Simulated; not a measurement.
# RbGdS2, r2SCANh: a self-consistent calculation at fixed positions

Program: an electronic-structure code (development build), plane waves with its own PAW datasets. The cell is strained, with displaced atoms. It was generated, and needn't be a real material.

## Input

Lengths are in Å, energies in eV and positions fractional. Keys for the starting density, mixing and convergence are left out.

```yaml
crystal:
  lattice:
    - [4.045014, 0.038485, 0.00304]
    - [-1.989178, 3.447352, -0.026992]
    - [-2.00574, 1.081558, 7.591644]
  atoms:
    - { symbol: Rb, position: [0.020409, 0.967419, 0.030849] }
    - { symbol: Gd, position: [0.597847, 0.53199, 0.515127], spin: 7.0 }
    - { symbol: S, position: [0.170307, 0.710413, 0.69715] }
    - { symbol: S, position: [0.76863, 0.231634, 0.304871] }
kpoints:
  mp_grid: { grid: [3, 3, 1], shift: [0, 0, 0] }
magnetization:
  spin_polarized: true
scf:
  occupations: { method: fermi_dirac, width: 0.0104 }
hamiltonian:
  pseudopotentials: { kind: paw }
  xc: r2scanh
basis:
  ecutwfc: 500
```

## Result

The hybrid ran on the mesh above. Its free energy and density were then corrected to a 5×5×3 mesh, by adding the change that an r2SCAN run showed between the two meshes.

- Free energy: -14442.1503 eV per cell, -3610.5376 eV per atom (its zero depends on the PAW datasets)
- Valence electrons: 39
- k-points at the start of the run: 5
- Spin: collinear
- Total spin moment of the cell: about 7.0 μB

Electrons near each atom are the smooth valence density's integral over a sphere (radii in Å: Rb 1.40, Gd 1.40, S 1.32). The spheres may overlap, only waves up to 11 Å⁻¹ are summed, and the values aren't ionic charges. The spin moments are the program's own, from other spheres that don't overlap.

| Atom | Electrons | Spin moment, μB |
|---|---|---|
| Rb 1 | 7.50 | 0.00 |
| Gd 2 | 15.86 | 6.87 |
| S 3 | 5.59 | -0.03 |
| S 4 | 5.45 | -0.04 |

Long-wave Fourier components of the smooth valence density, as its integral over the cell times exp(-iG·r), in electrons:

| h k l | d, Å | Re | Im |
|---|---|---|---|
| 0 0 1 | 7.601 | -12.1 | 0.03 |
| 0 0 2 | 3.800 | 11.1 | -4.25 |
| 1 0 0 | 3.478 | -2.48 | 6.49 |
| 0 1 0 | 3.434 | -6.95 | 3.22 |
| 1 -1 -1 | 3.421 | -5.43 | 2.94 |
| 1 0 -1 | 3.371 | 8.28 | -6.69 |
| 1 -1 0 | 3.323 | 8.58 | -6.17 |
| 0 1 1 | 3.303 | 9.71 | -4.27 |
| 1 0 1 | 2.989 | 16.0 | -7.17 |
| 0 1 -1 | 2.981 | 19.3 | 1.49 |
| 1 -1 -2 | 2.949 | 18.9 | -1.94 |
| 1 0 -2 | 2.796 | -3.58 | 5.41 |
| 1 -1 1 | 2.771 | -2.64 | 2.89 |
| 0 1 2 | 2.740 | -2.20 | 3.55 |

This state isn't known to be the ground state.
